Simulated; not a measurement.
# Sb8Au4, PBE: a self-consistent calculation at fixed positions

Program: an electronic-structure code (development build), plane waves with its own PAW datasets. The cell is a crystal's, with a point defect. It was generated, and needn't be a real material.

## Input

Lengths are in Å, energies in eV and positions fractional. Keys for the starting density, mixing and convergence are left out.

```yaml
crystal:
  lattice:
    - [6.518124, -0.237258, -0.026944]
    - [-0.237258, 6.392401, -0.05349]
    - [-0.026944, -0.05349, 6.552726]
  atoms:
    - { symbol: Sb, position: [0.995461, 0.998858, 0.002812] }
    - { symbol: Au, position: [0.498106, 0.9981, 0.501519] }
    - { symbol: Au, position: [0.49937, 0.509666, 0.002753] }
    - { symbol: Au, position: [0.000506, 0.506273, 0.494502] }
    - { symbol: Au, position: [0.388072, 0.383119, 0.392292] }
    - { symbol: Sb, position: [0.11518, 0.614841, 0.883855] }
    - { symbol: Sb, position: [0.881909, 0.113664, 0.615576] }
    - { symbol: Sb, position: [0.610834, 0.885174, 0.122142] }
    - { symbol: Sb, position: [0.614763, 0.609481, 0.609395] }
    - { symbol: Sb, position: [0.883912, 0.392736, 0.119663] }
    - { symbol: Sb, position: [0.116794, 0.884769, 0.385079] }
    - { symbol: Sb, position: [0.38164, 0.124023, 0.893315] }
kpoints:
  mp_grid: { grid: [3, 3, 3], shift: [0.0, 0.5, 0.5] }
magnetization:
  spin_polarized: false
scf:
  occupations: { method: fermi_dirac }
  lower_state_search: "off"
hamiltonian:
  pseudopotentials: { kind: paw }
  xc: pbe
basis:
  ecutwfc: 420
```

## Result

- Free energy: -104469.1338 eV per cell, -8705.7612 eV per atom (its zero depends on the PAW datasets)
- Energy extrapolated to zero smearing: -104469.0580 eV per cell
- Valence electrons: 196
- k-points at the start of the run: 14
- Spin: not polarised

Electrons near each atom are the smooth valence density's integral over a sphere (radii in Å: Sb 1.40, Au 1.40). The spheres may overlap, only waves up to 11 Å⁻¹ are summed, and the values aren't ionic charges.

| Atom | Electrons |
|---|---|
| Sb 1 | 13.44 |
| Au 2 | 18.05 |
| Au 3 | 18.08 |
| Au 4 | 18.08 |
| Au 5 | 17.97 |
| Sb 6 | 13.32 |
| Sb 7 | 13.28 |
| Sb 8 | 13.34 |
| Sb 9 | 13.23 |
| Sb 10 | 13.31 |
| Sb 11 | 13.32 |
| Sb 12 | 13.28 |

Long-wave Fourier components of the smooth valence density, as its integral over the cell times exp(-iG·r), in electrons:

| h k l | d, Å | Re | Im |
|---|---|---|---|
| 0 0 1 | 6.552 | -7.94 | -4.44 |
| 1 0 0 | 6.505 | -7.51 | -2.65 |
| 0 1 0 | 6.379 | -7.84 | -1.09 |
| 1 -1 0 | 4.732 | 0.28 | -0.93 |
| 1 0 -1 | 4.637 | -0.08 | -0.53 |
| 0 1 -1 | 4.610 | -0.72 | 0.29 |
| 1 0 1 | 4.595 | -1.91 | 3.32 |
| 0 1 1 | 4.532 | -1.91 | 3.70 |
| 1 1 0 | 4.396 | -3.07 | 3.91 |
| 1 -1 1 | 3.847 | 13.8 | -0.05 |
| 1 -1 -1 | 3.825 | 14.9 | 2.26 |
| 1 1 -1 | 3.681 | 14.7 | -4.12 |
| 1 1 1 | 3.620 | 15.7 | -2.34 |
| 0 0 2 | 3.276 | 58.3 | 2.57 |

This state isn't known to be the ground state.
